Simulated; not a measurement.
# PbS4, r2SCAN50: a self-consistent calculation at fixed positions

Program: an electronic-structure code (development build), plane waves with its own PAW datasets. The system is an isolated atom, molecule or cluster in a periodic box.

## Input

Lengths are in Å, energies in eV and positions fractional. Keys for the starting density, mixing and convergence are left out.

```yaml
crystal:
  lattice:
    - [13.289124, 0.0, 0.0]
    - [0.0, 13.039743, 0.0]
    - [0.0, 0.0, 10.929026]
  atoms:
    - { symbol: Pb, position: [0.503737421, 0.496941193, 0.50548344] }
    - { symbol: S, position: [0.434611489, 0.633721299, 0.562982118] }
    - { symbol: S, position: [0.640594826, 0.560572701, 0.540012015] }
    - { symbol: S, position: [0.563249351, 0.366278701, 0.437017882] }
    - { symbol: S, position: [0.359405174, 0.440923026, 0.465133901] }
kpoints:
  mp_grid: { grid: [1, 1, 1], shift: [0, 0, 0] }
magnetization:
  spin_polarized: false
scf:
  occupations: { method: fermi_dirac, width: 0.0112 }
hamiltonian:
  pseudopotentials: { kind: paw }
  xc: r2scan50
basis:
  ecutwfc: 500
```

## Result

- Free energy: -15524.7492 eV per cell, -3104.9498 eV per atom (its zero depends on the PAW datasets)
- Valence electrons: 38
- k-points at the start of the run: 1
- Spin: not polarised

Electrons near each atom are the smooth valence density's integral over a sphere (radii in Å: Pb 1.40, S 1.32). The spheres may overlap, only waves up to 11 Å⁻¹ are summed, and the values aren't ionic charges.

| Atom | Electrons |
|---|---|
| Pb 1 | 13.47 |
| S 2 | 5.36 |
| S 3 | 5.50 |
| S 4 | 5.53 |
| S 5 | 5.36 |

Long-wave Fourier components of the smooth valence density, as its integral over the cell times exp(-iG·r), in electrons:

| h k l | d, Å | Re | Im |
|---|---|---|---|
| 1 0 0 | 13.289 | -31.2 | 0.27 |
| 0 1 0 | 13.040 | -31.7 | -0.21 |
| 0 0 1 | 10.929 | -34.5 | 0.62 |
| 1 1 0 | 9.307 | 26.1 | -0.03 |
| 1 -1 0 | 9.307 | 25.9 | -0.50 |
| 1 0 1 | 8.441 | 28.1 | -0.75 |
| 1 0 -1 | 8.441 | 28.7 | 0.28 |
| 0 1 1 | 8.376 | 24.9 | -0.35 |
| 0 1 -1 | 8.376 | 33.0 | 0.80 |
| 1 1 1 | 7.086 | -19.8 | 0.43 |
| 1 1 -1 | 7.086 | -27.8 | -0.46 |
| 1 -1 1 | 7.086 | -26.5 | 1.00 |
| 1 -1 -1 | 7.086 | -21.3 | -0.06 |
| 2 0 0 | 6.645 | 16.8 | -0.49 |

This state isn't known to be the ground state.
